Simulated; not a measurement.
# SnC, PBE: a self-consistent calculation at fixed positions

Program: an electronic-structure code (development build), plane waves with its own PAW datasets. The cell is a known structure type with other elements put in, at an estimated volume. It was generated, and needn't be a real material.

## Input

Lengths are in Å, energies in eV and positions fractional. Keys for the starting density, mixing and convergence are left out.

```yaml
crystal:
  lattice:
    - [3.831517, 0.0, 0.0]
    - [0.0, 3.831517, 0.0]
    - [0.0, 0.0, 3.831517]
  atoms:
    - { symbol: Sn, position: [0.0, 0.0, 0.0] }
    - { symbol: C, position: [0.5, 0.5, 0.5] }
kpoints:
  mp_grid: { grid: [5, 5, 5], shift: [0.5, 0.5, 0.5] }
magnetization:
  spin_polarized: false
scf:
  occupations: { method: fermi_dirac, width: 0.0381 }
  lower_state_search: "off"
hamiltonian:
  pseudopotentials: { kind: paw }
  xc: pbe
basis:
  ecutwfc: 420
```

## Result

- Free energy: -6268.9270 eV per cell, -3134.4635 eV per atom (its zero depends on the PAW datasets)
- Energy extrapolated to zero smearing: -6268.9201 eV per cell
- Valence electrons: 18
- k-points at the start of the run: 10
- Spin: not polarised

Electrons near each atom are the smooth valence density's integral over a sphere (radii in Å: Sn 1.40, C 1.06). The spheres may overlap, only waves up to 11 Å⁻¹ are summed, and the values aren't ionic charges.

| Atom | Electrons |
|---|---|
| Sn 1 | 11.84 |
| C 2 | 2.96 |

Long-wave Fourier components of the smooth valence density, as its integral over the cell times exp(-iG·r), in electrons:

| h k l | d, Å | Re | Im |
|---|---|---|---|
| 0 0 1 | 3.832 | 6.82 | 0.00 |
| 0 1 0 | 3.832 | 6.82 | 0.00 |
| 1 0 0 | 3.832 | 6.82 | 0.00 |
| 0 1 1 | 2.709 | 9.23 | 0.00 |
| 0 1 -1 | 2.709 | 9.23 | 0.00 |
| 1 0 1 | 2.709 | 9.23 | 0.00 |
| 1 0 -1 | 2.709 | 9.23 | 0.00 |
| 1 1 0 | 2.709 | 9.23 | 0.00 |
| 1 -1 0 | 2.709 | 9.23 | 0.00 |
| 1 1 1 | 2.212 | 4.75 | 0.00 |
| 1 1 -1 | 2.212 | 4.75 | 0.00 |
| 1 -1 1 | 2.212 | 4.75 | 0.00 |
| 1 -1 -1 | 2.212 | 4.75 | 0.00 |
| 0 0 2 | 1.916 | 5.88 | 0.00 |

This state isn't known to be the ground state.
